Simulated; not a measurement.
# C2Cl6F6Si2, a composed functional: a self-consistent calculation at fixed positions

Program: an electronic-structure code (development build), plane waves with its own PAW datasets. The cell is strained, with displaced atoms. It was generated, and needn't be a real material.

## Input

Lengths are in Å, energies in eV and positions fractional. Keys for the starting density, mixing and convergence are left out.

```yaml
crystal:
  lattice:
    - [5.82857, 4.776103, -0.077486]
    - [5.850011, -4.802711, -0.085885]
    - [0.383647, -0.006243, -6.258907]
  atoms:
    - { symbol: C, position: [0.341853, 0.358317, 0.231861] }
    - { symbol: C, position: [0.646424, 0.636159, 0.749318] }
    - { symbol: Cl, position: [0.304753, 0.95838, 0.189707] }
    - { symbol: Cl, position: [0.049108, 0.699013, 0.793987] }
    - { symbol: Cl, position: [0.700861, 0.059611, 0.814002] }
    - { symbol: Cl, position: [0.947505, 0.300736, 0.189657] }
    - { symbol: F, position: [0.375749, 0.367975, 0.026988] }
    - { symbol: F, position: [0.622659, 0.635638, 0.956858] }
    - { symbol: Cl, position: [0.16885, 0.179988, 0.642201] }
    - { symbol: Cl, position: [0.840694, 0.827857, 0.343746] }
    - { symbol: Si, position: [0.194025, 0.183795, 0.32865] }
    - { symbol: Si, position: [0.808922, 0.813761, 0.670228] }
    - { symbol: F, position: [0.527327, 0.284545, 0.312944] }
    - { symbol: F, position: [0.717809, 0.472358, 0.700669] }
    - { symbol: F, position: [0.486887, 0.706602, 0.686565] }
    - { symbol: F, position: [0.301198, 0.514983, 0.302456] }
kpoints:
  mp_grid: { grid: [3, 3, 3], shift: [0.0, 0.5, 0.0] }
magnetization:
  spin_polarized: false
scf:
  occupations: { method: fermi_dirac }
  lower_state_search: "off"
hamiltonian:
  pseudopotentials: { kind: paw }
  xc: { exchange: r2scan, correlation: pbesol }
basis:
  ecutwfc: 500
```

## Result

- Free energy: -13180.9769 eV per cell, -823.8111 eV per atom (its zero depends on the PAW datasets)
- Energy extrapolated to zero smearing: -13180.9769 eV per cell
- Valence electrons: 100
- k-points at the start of the run: 14
- Spin: not polarised

Electrons near each atom are the smooth valence density's integral over a sphere (radii in Å: C 1.06, Cl 1.28, F 0.96, Si 1.40). The spheres may overlap, only waves up to 11 Å⁻¹ are summed, and the values aren't ionic charges.

| Atom | Electrons |
|---|---|
| C 1 | 5.69 |
| C 2 | 6.15 |
| Cl 3 | 6.36 |
| Cl 4 | 6.34 |
| Cl 5 | 6.26 |
| Cl 6 | 6.28 |
| F 7 | 6.95 |
| F 8 | 6.97 |
| Cl 9 | 6.36 |
| Cl 10 | 6.31 |
| Si 11 | 4.51 |
| Si 12 | 4.17 |
| F 13 | 6.77 |
| F 14 | 6.94 |
| F 15 | 6.97 |
| F 16 | 6.98 |

Long-wave Fourier components of the smooth valence density, as its integral over the cell times exp(-iG·r), in electrons:

| h k l | d, Å | Re | Im |
|---|---|---|---|
| 0 1 0 | 7.414 | -14.0 | -1.47 |
| 1 0 0 | 7.382 | -14.0 | 0.71 |
| 0 0 1 | 6.253 | 2.58 | 0.42 |
| 1 1 0 | 5.823 | -2.60 | 0.16 |
| 0 1 1 | 4.900 | -23.1 | -1.85 |
| 1 0 1 | 4.884 | -24.4 | 0.22 |
| 1 -1 0 | 4.789 | 23.7 | -0.48 |
| 0 1 -1 | 4.668 | 14.5 | 0.93 |
| 1 0 -1 | 4.666 | 14.0 | 0.08 |
| 1 1 1 | 4.431 | 15.8 | 0.29 |
| 1 1 -1 | 4.110 | -14.9 | -0.09 |
| 1 -1 -1 | 3.805 | 0.25 | 0.84 |
| 1 -1 1 | 3.799 | 0.25 | 0.38 |
| 0 2 0 | 3.707 | -8.87 | -0.31 |

This state isn't known to be the ground state.
